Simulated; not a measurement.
# IrO6Sr2Ca, a composed functional: a self-consistent calculation at fixed positions

Program: an electronic-structure code (development build), plane waves with its own PAW datasets. The cell is a known structure type with other elements put in, then strained and with its atoms displaced. It was generated, and needn't be a real material.

## Input

Lengths are in Å, energies in eV and positions fractional. Keys for the starting density, mixing and convergence are left out.

```yaml
crystal:
  lattice:
    - [0.022071, 3.989615, 3.942164]
    - [4.065285, 0.137697, 3.826539]
    - [4.20434, 4.013043, -0.001357]
  atoms:
    - { symbol: Ir, position: [0.500483, 0.497445, 0.499868] }
    - { symbol: O, position: [0.739281, 0.264547, 0.25962] }
    - { symbol: O, position: [0.265341, 0.741271, 0.264162] }
    - { symbol: O, position: [0.272911, 0.734959, 0.731121] }
    - { symbol: O, position: [0.740285, 0.263369, 0.734385] }
    - { symbol: O, position: [0.269408, 0.272773, 0.724369] }
    - { symbol: O, position: [0.729117, 0.733297, 0.266073] }
    - { symbol: Sr, position: [0.257879, 0.257589, 0.240572] }
    - { symbol: Sr, position: [0.750765, 0.755747, 0.747841] }
    - { symbol: Ca, position: [0.999475, 0.996873, 0.997641] }
kpoints:
  mp_grid: { grid: [2, 2, 2], shift: [0, 0, 0] }
magnetization:
  spin_polarized: false
scf:
  occupations: { method: cold, width: 0.0296 }
hamiltonian:
  pseudopotentials: { kind: paw }
  xc:
    exchange: pbe
    correlation: pbe
    exx: { coeff: 0.42, omega: 0.137 }
basis:
  ecutwfc: 420
```

## Result

The hybrid ran on the mesh above. Its free energy and density were then corrected to a 4×4×4 mesh, by adding the change that a PBE run showed between the two meshes.

- Free energy: -24259.3119 eV per cell, -2425.9312 eV per atom (its zero depends on the PAW datasets)
- Valence electrons: 83
- k-points at the start of the run: 8
- Spin: not polarised

Electrons near each atom are the smooth valence density's integral over a sphere (radii in Å: Ir 1.40, O 0.95, Sr 1.40, Ca 1.40). The spheres may overlap, only waves up to 11 Å⁻¹ are summed, and the values aren't ionic charges.

| Atom | Electrons |
|---|---|
| Ir 1 | 17.68 |
| O 2 | 5.78 |
| O 3 | 5.86 |
| O 4 | 5.79 |
| O 5 | 5.85 |
| O 6 | 5.89 |
| O 7 | 5.88 |
| Sr 8 | 7.98 |
| Sr 9 | 7.98 |
| Ca 10 | 9.30 |

Long-wave Fourier components of the smooth valence density, as its integral over the cell times exp(-iG·r), in electrons:

| h k l | d, Å | Re | Im |
|---|---|---|---|
| 1 1 1 | 4.652 | -8.56 | 0.14 |
| 0 0 1 | 4.647 | -8.50 | 0.01 |
| 1 0 0 | 4.621 | -9.06 | 0.15 |
| 0 1 0 | 4.441 | -8.36 | -0.01 |
| 0 1 1 | 4.120 | 17.2 | 0.21 |
| 1 0 1 | 3.929 | 17.2 | 0.39 |
| 1 1 0 | 3.882 | 17.6 | 0.56 |
| 1 1 2 | 2.903 | 15.0 | 0.88 |
| 1 0 -1 | 2.869 | 15.1 | -0.05 |
| 2 1 1 | 2.804 | 14.5 | -0.37 |
| 1 -1 0 | 2.787 | 14.2 | 0.44 |
| 1 2 1 | 2.784 | 14.3 | -0.33 |
| 0 1 -1 | 2.721 | 13.9 | -0.14 |
| 0 1 2 | 2.502 | -3.21 | 0.17 |

This state isn't known to be the ground state.
